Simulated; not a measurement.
# Pt2Pd4, r2SCAN: a self-consistent calculation at fixed positions

Program: an electronic-structure code (development build), plane waves with its own PAW datasets. The cell is a known structure type with other elements put in, at an estimated volume. It was generated, and needn't be a real material.

## Input

Lengths are in Å, energies in eV and positions fractional. Keys for the starting density, mixing and convergence are left out.

```yaml
crystal:
  lattice:
    - [0.0, 3.500456, 3.500456]
    - [3.500456, 0.0, 3.500456]
    - [3.500456, 3.500456, 0.0]
  atoms:
    - { symbol: Pt, position: [0.0, 0.0, 0.0] }
    - { symbol: Pt, position: [0.25, 0.25, 0.25] }
    - { symbol: Pd, position: [0.625, 0.625, 0.625] }
    - { symbol: Pd, position: [0.125, 0.625, 0.625] }
    - { symbol: Pd, position: [0.625, 0.625, 0.125] }
    - { symbol: Pd, position: [0.625, 0.125, 0.625] }
kpoints:
  mp_grid: { grid: [5, 5, 5], shift: [0.0, 0.0, 0.0] }
magnetization:
  spin_polarized: false
scf:
  occupations: { method: tetrahedron }
  lower_state_search: "off"
hamiltonian:
  pseudopotentials: { kind: paw }
  xc: r2scan
basis:
  ecutwfc: 500
```

## Result

- Free energy: -53014.1713 eV per cell, -8835.6952 eV per atom (its zero depends on the PAW datasets)
- Valence electrons: 108
- k-points at the start of the run: 10
- Spin: not polarised

Electrons near each atom are the smooth valence density's integral over a sphere (radii in Å: Pt 1.40, Pd 1.40). The spheres may overlap, only waves up to 11 Å⁻¹ are summed, and the values aren't ionic charges.

| Atom | Electrons |
|---|---|
| Pt 1 | 16.91 |
| Pt 2 | 16.91 |
| Pd 3 | 17.77 |
| Pd 4 | 17.77 |
| Pd 5 | 17.77 |
| Pd 6 | 17.77 |

Long-wave Fourier components of the smooth valence density, as its integral over the cell times exp(-iG·r), in electrons:

| h k l | d, Å | Re | Im |
|---|---|---|---|
| 0 0 1 | 4.042 | -6.26 | 6.26 |
| 0 1 0 | 4.042 | -6.26 | 6.26 |
| 1 0 0 | 4.042 | -6.26 | 6.26 |
| 1 1 1 | 4.042 | -6.26 | -6.26 |
| 1 2 1 | 2.475 | 17.6 | 0.00 |
| 2 1 1 | 2.475 | 17.6 | 0.00 |
| 0 1 -1 | 2.475 | 17.6 | 0.00 |
| 1 0 -1 | 2.475 | 17.6 | 0.00 |
| 1 1 2 | 2.475 | 17.6 | 0.00 |
| 1 -1 0 | 2.475 | 17.6 | 0.00 |
| 0 1 2 | 2.111 | 18.3 | 18.3 |
| 0 2 1 | 2.111 | 18.3 | 18.3 |
| 1 0 2 | 2.111 | 18.3 | 18.3 |
| 1 1 -1 | 2.111 | 18.3 | -18.3 |

This state isn't known to be the ground state.
